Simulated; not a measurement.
# Au2GeS4, a composed functional: a self-consistent calculation at fixed positions

Program: an electronic-structure code (development build), plane waves with its own PAW datasets. The cell is a known structure type with other elements put in, at an estimated volume. It was generated, and needn't be a real material.

## Input

Lengths are in Å, energies in eV and positions fractional. Keys for the starting density, mixing and convergence are left out.

```yaml
crystal:
  lattice:
    - [0.0, 5.331585, 0.0]
    - [5.331585, 0.0, 0.0]
    - [2.665792, 2.665792, -5.284969]
  atoms:
    - { symbol: Au, position: [0.25, 0.75, 0.5] }
    - { symbol: Ge, position: [0.75, 0.25, 0.5] }
    - { symbol: S, position: [0.8816, 0.3103, 0.7628] }
    - { symbol: S, position: [0.6897, 0.6444, 0.2372] }
    - { symbol: S, position: [0.3556, 0.9269, 0.7628] }
    - { symbol: S, position: [0.0731, 0.1184, 0.2372] }
    - { symbol: Au, position: [0.5, 0.5, 0.0] }
kpoints:
  mp_grid: { grid: [4, 4, 4], shift: [0.0, 0.0, 0.0] }
magnetization:
  spin_polarized: false
scf:
  occupations: { method: fermi_dirac }
  lower_state_search: "off"
hamiltonian:
  pseudopotentials: { kind: paw }
  xc: { exchange: { b88: 0.79, slater: 0.21 }, correlation: vwn5 }
basis:
  ecutwfc: 420
```

## Result

- Free energy: -34352.8371 eV per cell, -4907.5482 eV per atom (its zero depends on the PAW datasets)
- Energy extrapolated to zero smearing: -34352.7373 eV per cell
- Valence electrons: 76
- k-points at the start of the run: 14
- Spin: not polarised

Electrons near each atom are the smooth valence density's integral over a sphere (radii in Å: Au 1.40, Ge 1.40, S 1.32). The spheres may overlap, only waves up to 11 Å⁻¹ are summed, and the values aren't ionic charges.

| Atom | Electrons |
|---|---|
| Au 1 | 17.85 |
| Ge 2 | 13.43 |
| S 3 | 5.35 |
| S 4 | 5.35 |
| S 5 | 5.35 |
| S 6 | 5.35 |
| Au 7 | 17.84 |

Long-wave Fourier components of the smooth valence density, as its integral over the cell times exp(-iG·r), in electrons:

| h k l | d, Å | Re | Im |
|---|---|---|---|
| 0 0 1 | 5.285 | -10.5 | 0.00 |
| 0 1 0 | 4.760 | -12.6 | 2.17 |
| 0 1 1 | 4.760 | -12.6 | -2.17 |
| 1 0 0 | 4.760 | -12.6 | -2.17 |
| 1 0 1 | 4.760 | -12.6 | 2.17 |
| 1 1 1 | 3.770 | -10.2 | 0.00 |
| 1 -1 0 | 3.770 | -10.2 | 0.00 |
| 1 1 0 | 3.069 | 33.6 | -10.0 |
| 1 -1 1 | 3.069 | 33.6 | -10.0 |
| 1 -1 -1 | 3.069 | 33.6 | 10.0 |
| 1 1 2 | 3.069 | 33.6 | 10.0 |
| 0 1 -1 | 2.939 | -12.8 | -3.15 |
| 1 0 -1 | 2.939 | -12.8 | 3.15 |
| 0 1 2 | 2.939 | -12.8 | 3.15 |

This state isn't known to be the ground state.
